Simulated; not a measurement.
# Pb4Li4Se4, PBE: a self-consistent calculation at fixed positions

Program: an electronic-structure code (development build), plane waves with its own PAW datasets. The cell is a known structure type with other elements put in, then strained and with its atoms displaced. It was generated, and needn't be a real material.

## Input

Lengths are in Å, energies in eV and positions fractional. Keys for the starting density, mixing and convergence are left out.

```yaml
crystal:
  lattice:
    - [7.728445, -0.34746, 0.072783]
    - [-0.168622, 3.673544, 0.028414]
    - [0.088494, 0.071187, 9.058277]
  atoms:
    - { symbol: Pb, position: [0.876229, 0.276055, 0.374591] }
    - { symbol: Pb, position: [0.640933, 0.732991, 0.889295] }
    - { symbol: Pb, position: [0.384988, 0.237694, 0.127355] }
    - { symbol: Pb, position: [0.137348, 0.717999, 0.650719] }
    - { symbol: Li, position: [0.035341, 0.732736, 0.171641] }
    - { symbol: Li, position: [0.479363, 0.255716, 0.663547] }
    - { symbol: Li, position: [0.518438, 0.74159, 0.321386] }
    - { symbol: Li, position: [0.988281, 0.282128, 0.823364] }
    - { symbol: Se, position: [0.166319, 0.2575, 0.44968] }
    - { symbol: Se, position: [0.334545, 0.725886, 0.944449] }
    - { symbol: Se, position: [0.663082, 0.244308, 0.059012] }
    - { symbol: Se, position: [0.83581, 0.766972, 0.545412] }
kpoints:
  mp_grid: { grid: [3, 5, 2], shift: [0.5, 0.0, 0.5] }
magnetization:
  spin_polarized: false
scf:
  occupations: { method: fermi_dirac }
  lower_state_search: "off"
hamiltonian:
  pseudopotentials: { kind: paw }
  xc: pbe
basis:
  ecutwfc: 420
```

## Result

- Free energy: -70312.0114 eV per cell, -5859.3343 eV per atom (its zero depends on the PAW datasets)
- Energy extrapolated to zero smearing: -70311.9362 eV per cell
- Valence electrons: 132
- k-points at the start of the run: 15
- Spin: not polarised

Electrons near each atom are the smooth valence density's integral over a sphere (radii in Å: Pb 1.40, Li 1.40, Se 1.40). The spheres may overlap, only waves up to 11 Å⁻¹ are summed, and the values aren't ionic charges.

| Atom | Electrons |
|---|---|
| Pb 1 | 12.53 |
| Pb 2 | 12.50 |
| Pb 3 | 12.59 |
| Pb 4 | 12.35 |
| Li 5 | 2.50 |
| Li 6 | 2.43 |
| Li 7 | 2.54 |
| Li 8 | 2.67 |
| Se 9 | 15.39 |
| Se 10 | 15.46 |
| Se 11 | 15.77 |
| Se 12 | 15.45 |

Long-wave Fourier components of the smooth valence density, as its integral over the cell times exp(-iG·r), in electrons:

| h k l | d, Å | Re | Im |
|---|---|---|---|
| 0 0 1 | 9.056 | 1.56 | -0.49 |
| 1 0 0 | 7.703 | -0.42 | 0.00 |
| 1 0 1 | 5.927 | -42.1 | 2.68 |
| 1 0 -1 | 5.810 | -47.6 | -1.45 |
| 0 0 2 | 4.528 | 34.8 | 0.32 |
| 1 0 2 | 3.939 | -3.41 | 6.66 |
| 1 0 -2 | 3.869 | -1.01 | 0.90 |
| 2 0 0 | 3.852 | -18.3 | -0.27 |
| 0 1 0 | 3.662 | -5.04 | -0.24 |
| 2 0 1 | 3.571 | 10.1 | -5.04 |
| 2 0 -1 | 3.519 | -8.89 | 0.39 |
| 1 -1 0 | 3.430 | -1.41 | 1.91 |
| 0 1 1 | 3.415 | -33.2 | -0.06 |
| 0 1 -1 | 3.375 | 32.1 | 3.51 |

This state isn't known to be the ground state.
